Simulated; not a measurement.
# YbIn3, HSE06: a self-consistent calculation at fixed positions

Program: an electronic-structure code (development build), plane waves with its own PAW datasets. The cell matches entry 2310955 of the Crystallography Open Database, at 1.030 times its volume per atom.

## Input

Lengths are in Å, energies in eV and positions fractional. Keys for the starting density, mixing and convergence are left out.

```yaml
crystal:
  lattice:
    - [4.66216931, 0.0, 0.0]
    - [0.0, 4.66216931, 0.0]
    - [0.0, 0.0, 4.66216931]
  atoms:
    - { symbol: Yb, position: [0.0, 0.0, 0.0], spin: 1.0 }
    - { symbol: In, position: [0.0, 0.5, 0.5] }
    - { symbol: In, position: [0.5, 0.0, 0.5] }
    - { symbol: In, position: [0.5, 0.5, 0.0] }
kpoints:
  mp_grid: { grid: [4, 4, 4], shift: [0, 0, 0] }
magnetization:
  spin_polarized: true
scf:
  occupations: { method: gaussian, width: 0.0299 }
hamiltonian:
  pseudopotentials: { kind: paw }
  xc: hse06
basis:
  ecutwfc: 420
```

## Result

- Free energy: -30600.4966 eV per cell, -7650.1242 eV per atom (its zero depends on the PAW datasets)
- Energy extrapolated to zero smearing: -30600.4966 eV per cell
- Valence electrons: 63
- k-points at the start of the run: 10
- Spin: collinear, with every site's spin moment under 0.01 μB

Electrons near each atom are the smooth valence density's integral over a sphere (radii in Å: Yb 1.40, In 1.40). The spheres may overlap, only waves up to 11 Å⁻¹ are summed, and the values aren't ionic charges.

| Atom | Electrons |
|---|---|
| Yb 1 | 22.12 |
| In 2 | 11.42 |
| In 3 | 11.42 |
| In 4 | 11.42 |

Long-wave Fourier components of the smooth valence density, as its integral over the cell times exp(-iG·r), in electrons:

| h k l | d, Å | Re | Im |
|---|---|---|---|
| 0 0 1 | 4.662 | 9.97 | 0.00 |
| 0 1 0 | 4.662 | 9.97 | 0.00 |
| 1 0 0 | 4.662 | 9.97 | 0.00 |
| 0 1 1 | 3.297 | 9.17 | 0.00 |
| 0 1 -1 | 3.297 | 9.17 | 0.00 |
| 1 0 1 | 3.297 | 9.17 | 0.00 |
| 1 0 -1 | 3.297 | 9.17 | 0.00 |
| 1 1 0 | 3.297 | 9.17 | 0.00 |
| 1 -1 0 | 3.297 | 9.17 | 0.00 |
| 1 1 1 | 2.692 | 35.8 | 0.00 |
| 1 1 -1 | 2.692 | 35.8 | 0.00 |
| 1 -1 1 | 2.692 | 35.8 | 0.00 |
| 1 -1 -1 | 2.692 | 35.8 | 0.00 |
| 0 0 2 | 2.331 | 31.2 | 0.00 |

This state isn't known to be the ground state.
